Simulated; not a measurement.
# F2Se2Yb2, LDA: a self-consistent calculation at fixed positions

Program: an electronic-structure code (development build), plane waves with its own PAW datasets. The cell is a known structure type with other elements put in, then strained and with its atoms displaced. It was generated, and needn't be a real material.

## Input

Lengths are in Å, energies in eV and positions fractional. Keys for the starting density, mixing and convergence are left out.

```yaml
crystal:
  lattice:
    - [3.861442, -0.083983, -0.034894]
    - [-0.083983, 3.935645, 0.070655]
    - [-0.063203, 0.127978, 6.987271]
  atoms:
    - { symbol: F, position: [0.648128, 0.233186, 0.957985] }
    - { symbol: F, position: [0.215634, 0.749393, 0.995649] }
    - { symbol: Se, position: [0.242261, 0.273379, 0.607984] }
    - { symbol: Se, position: [0.744278, 0.808416, 0.328772] }
    - { symbol: Yb, position: [0.251422, 0.248785, 0.216864], spin: 1, spin_axis: [-0.00904, 0.01831, 0.99979] }
    - { symbol: Yb, position: [0.740406, 0.804536, 0.813038], spin: -1, spin_axis: [-0.00904, 0.01831, 0.99979] }
kpoints:
  mp_grid: { grid: [5, 5, 3], shift: [0.0, 0.5, 0.5] }
magnetization:
  noncollinear: true
  spin_orbit: false
scf:
  occupations: { method: fermi_dirac }
hamiltonian:
  pseudopotentials: { kind: paw }
  xc: lda
total_charge: 1
basis:
  ecutwfc: 420
```

## Result

- Free energy: -39496.0218 eV per cell, -6582.6703 eV per atom (its zero depends on the PAW datasets)
- Energy extrapolated to zero smearing: -39495.8328 eV per cell
- Valence electrons: 93
- k-points at the start of the run: 38
- Spin: spinor wavefunctions
- Total spin moment of the cell: about (0.0, 0.0, -0.1) μB

Electrons near each atom are the smooth valence density's integral over a sphere (radii in Å: F 0.96, Se 1.40, Yb 1.40). The spheres may overlap, only waves up to 11 Å⁻¹ are summed, and the values aren't ionic charges. The spin moments are the program's own, under a smooth weight round each atom that overlaps its neighbours', so an atom can show some of a neighbour's spin and they needn't add up to the total.

| Atom | Electrons | Spin moment (x, y, z), μB |
|---|---|---|
| F 1 | 6.71 | 0.00, 0.00, -0.01 |
| F 2 | 6.68 | 0.00, 0.00, -0.01 |
| Se 3 | 14.81 | 0.00, 0.00, -0.02 |
| Se 4 | 14.91 | 0.00, 0.00, 0.01 |
| Yb 5 | 21.98 | 0.00, 0.01, 0.30 |
| Yb 6 | 21.99 | 0.00, -0.01, -0.40 |

Long-wave Fourier components of the smooth valence density, as its integral over the cell times exp(-iG·r), in electrons:

| h k l | d, Å | Re | Im |
|---|---|---|---|
| 0 0 1 | 6.983 | 7.60 | -3.04 |
| 0 1 0 | 3.931 | 9.76 | -1.79 |
| 1 0 0 | 3.858 | -3.45 | -1.15 |
| 0 0 2 | 3.491 | -21.9 | 7.14 |
| 0 1 1 | 3.479 | -12.0 | 7.56 |
| 1 0 -1 | 3.402 | 13.9 | 6.47 |
| 0 1 -1 | 3.374 | 16.3 | 6.13 |
| 1 0 1 | 3.353 | -19.3 | 4.54 |
| 1 -1 0 | 2.814 | 40.2 | 8.19 |
| 1 1 0 | 2.697 | -40.7 | 13.2 |
| 0 1 2 | 2.658 | -37.0 | 5.57 |
| 1 -1 -1 | 2.645 | -9.85 | 0.49 |
| 1 0 -2 | 2.611 | 35.7 | -2.97 |
| 1 -1 1 | 2.576 | -15.1 | -9.66 |

This state isn't known to be the ground state.
